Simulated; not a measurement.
# S4K2Cr2, PBE: a self-consistent calculation at fixed positions

Program: an electronic-structure code (development build), plane waves with its own PAW datasets. The cell is strained, with displaced atoms. It was generated, and needn't be a real material.

## Input

Lengths are in Å, energies in eV and positions fractional. Keys for the starting density, mixing and convergence are left out.

```yaml
crystal:
  lattice:
    - [5.570251, 3.192184, 0.042736]
    - [-1.81769, 3.124529, 0.01424]
    - [1.884527, 1.112156, 7.309681]
  atoms:
    - { symbol: S, position: [0.20553, 0.493574, 0.831493] }
    - { symbol: S, position: [0.68861, 0.964045, 0.834243] }
    - { symbol: S, position: [0.294639, 0.00616, 0.173037] }
    - { symbol: S, position: [0.738351, 0.499703, 0.173652] }
    - { symbol: K, position: [0.97802, 0.503736, 0.525547] }
    - { symbol: K, position: [0.507883, 0.044818, 0.505063] }
    - { symbol: Cr, position: [0.026336, 0.989328, 0.996233] }
    - { symbol: Cr, position: [0.503609, 0.459581, 0.985755] }
kpoints:
  mp_grid: { grid: [3, 5, 3], shift: [0.5, 0.0, 0.5] }
magnetization:
  spin_polarized: false
scf:
  occupations: { method: fermi_dirac }
  lower_state_search: "off"
hamiltonian:
  pseudopotentials: { kind: paw }
  xc: pbe
basis:
  ecutwfc: 420
```

## Result

- Free energy: -13443.6876 eV per cell, -1680.4609 eV per atom (its zero depends on the PAW datasets)
- Energy extrapolated to zero smearing: -13443.4944 eV per cell
- Valence electrons: 70
- k-points at the start of the run: 23
- Spin: not polarised

Electrons near each atom are the smooth valence density's integral over a sphere (radii in Å: S 1.32, K 1.40, Cr 1.40). The spheres may overlap, only waves up to 11 Å⁻¹ are summed, and the values aren't ionic charges.

| Atom | Electrons |
|---|---|
| S 1 | 5.45 |
| S 2 | 5.45 |
| S 3 | 5.35 |
| S 4 | 5.30 |
| K 5 | 7.86 |
| K 6 | 7.88 |
| Cr 7 | 13.23 |
| Cr 8 | 13.58 |

Long-wave Fourier components of the smooth valence density, as its integral over the cell times exp(-iG·r), in electrons:

| h k l | d, Å | Re | Im |
|---|---|---|---|
| 0 0 1 | 7.295 | 20.3 | 2.74 |
| 1 0 0 | 6.138 | -2.51 | -0.33 |
| 1 0 1 | 5.569 | -0.79 | -1.82 |
| 1 0 -1 | 4.137 | -0.96 | -3.66 |
| 0 0 2 | 3.647 | 24.2 | 0.43 |
| 1 0 2 | 3.639 | 0.94 | -2.55 |
| 0 1 0 | 3.615 | 0.00 | -2.93 |
| 0 1 1 | 3.249 | 0.10 | -1.58 |
| 0 1 -1 | 3.229 | 0.82 | 1.16 |
| 2 0 1 | 3.182 | 7.74 | -2.94 |
| 1 -1 0 | 3.126 | 6.69 | -6.94 |
| 1 1 0 | 3.103 | 5.54 | 1.86 |
| 2 0 0 | 3.069 | 19.1 | -5.06 |
| 1 -1 1 | 3.034 | 18.5 | -3.10 |

This state isn't known to be the ground state.
